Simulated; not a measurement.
# Ba2HO6Fe, LDA +U: a self-consistent calculation at fixed positions

Program: an electronic-structure code (development build), plane waves with its own PAW datasets. The cell is a known structure type with other elements put in, at an estimated volume. It was generated, and needn't be a real material.

## Input

Lengths are in Å, energies in eV and positions fractional. Keys for the starting density, mixing and convergence are left out.

```yaml
crystal:
  lattice:
    - [0.0, 3.95181881, 3.95181881]
    - [3.95181881, 0.0, 3.95181881]
    - [3.95181881, 3.95181881, 0.0]
  atoms:
    - { symbol: Ba, position: [0.25, 0.25, 0.25] }
    - { symbol: Ba, position: [0.75, 0.75, 0.75] }
    - { symbol: H, position: [0.0, 0.0, 0.0] }
    - { symbol: O, position: [0.7682, 0.2318, 0.2318] }
    - { symbol: O, position: [0.2318, 0.7682, 0.2318] }
    - { symbol: O, position: [0.2318, 0.7682, 0.7682] }
    - { symbol: O, position: [0.7682, 0.2318, 0.7682] }
    - { symbol: O, position: [0.2318, 0.2318, 0.7682] }
    - { symbol: O, position: [0.7682, 0.7682, 0.2318] }
    - { symbol: Fe, position: [0.5, 0.5, 0.5], spin: 0.47 }
kpoints:
  mp_grid: { grid: [4, 4, 4], shift: [0.0, 0.0, 0.0] }
magnetization:
  spin_polarized: true
scf:
  occupations: { method: tetrahedron }
hamiltonian:
  pseudopotentials: { kind: paw }
  xc: lda
  hubbard:
    projectors: all-electron-ortho-atomic
    sites: [{ species: Fe, l: d, u_eff: 6.14 }]
    double_counting: amf
basis:
  ecutwfc: 420
```

## Result

- Free energy: -19323.5425 eV per cell, -1932.3542 eV per atom (its zero depends on the PAW datasets)
- Valence electrons: 73
- Spin: collinear
- Total spin moment of the cell: about 5.0 μB

Electrons near each atom are the smooth valence density's integral over a sphere (radii in Å: Ba 1.40, H 0.66, O 0.95, Fe 1.40). The spheres may overlap, only waves up to 11 Å⁻¹ are summed, and the values aren't ionic charges. The spin moments are the program's own, from other spheres that don't overlap.

| Atom | Electrons | Spin moment, μB |
|---|---|---|
| Ba 1 | 7.43 | 0.01 |
| Ba 2 | 7.43 | 0.01 |
| H 3 | 0.32 | -0.04 |
| O 4 | 5.41 | 0.64 |
| O 5 | 5.41 | 0.64 |
| O 6 | 5.41 | 0.64 |
| O 7 | 5.41 | 0.64 |
| O 8 | 5.41 | 0.64 |
| O 9 | 5.41 | 0.64 |
| Fe 10 | 15.48 | 0.55 |

Eigenvalues of the Hubbard occupation matrices (spin up; spin down):

- Fe 10 3d: 0.20 0.20 1.00 1.00 1.00; 0.11 0.11 0.80 0.80 0.96

Long-wave Fourier components of the smooth valence density, as its integral over the cell times exp(-iG·r), in electrons:

| h k l | d, Å | Re | Im |
|---|---|---|---|
| 0 0 1 | 4.563 | -9.07 | 0.00 |
| 0 1 0 | 4.563 | -9.07 | 0.00 |
| 1 0 0 | 4.563 | -9.07 | 0.00 |
| 1 1 1 | 4.563 | -9.05 | 0.00 |
| 0 1 1 | 3.952 | 13.2 | 0.00 |
| 1 0 1 | 3.952 | 13.2 | 0.00 |
| 1 1 0 | 3.952 | 13.2 | 0.00 |
| 0 1 -1 | 2.794 | 9.18 | 0.00 |
| 1 0 -1 | 2.794 | 9.18 | 0.00 |
| 1 1 2 | 2.794 | 9.12 | 0.00 |
| 1 2 1 | 2.794 | 9.12 | 0.00 |
| 1 -1 0 | 2.794 | 9.18 | 0.00 |
| 2 1 1 | 2.794 | 9.12 | 0.00 |
| 0 1 2 | 2.383 | -10.2 | 0.00 |

This state isn't known to be the ground state.
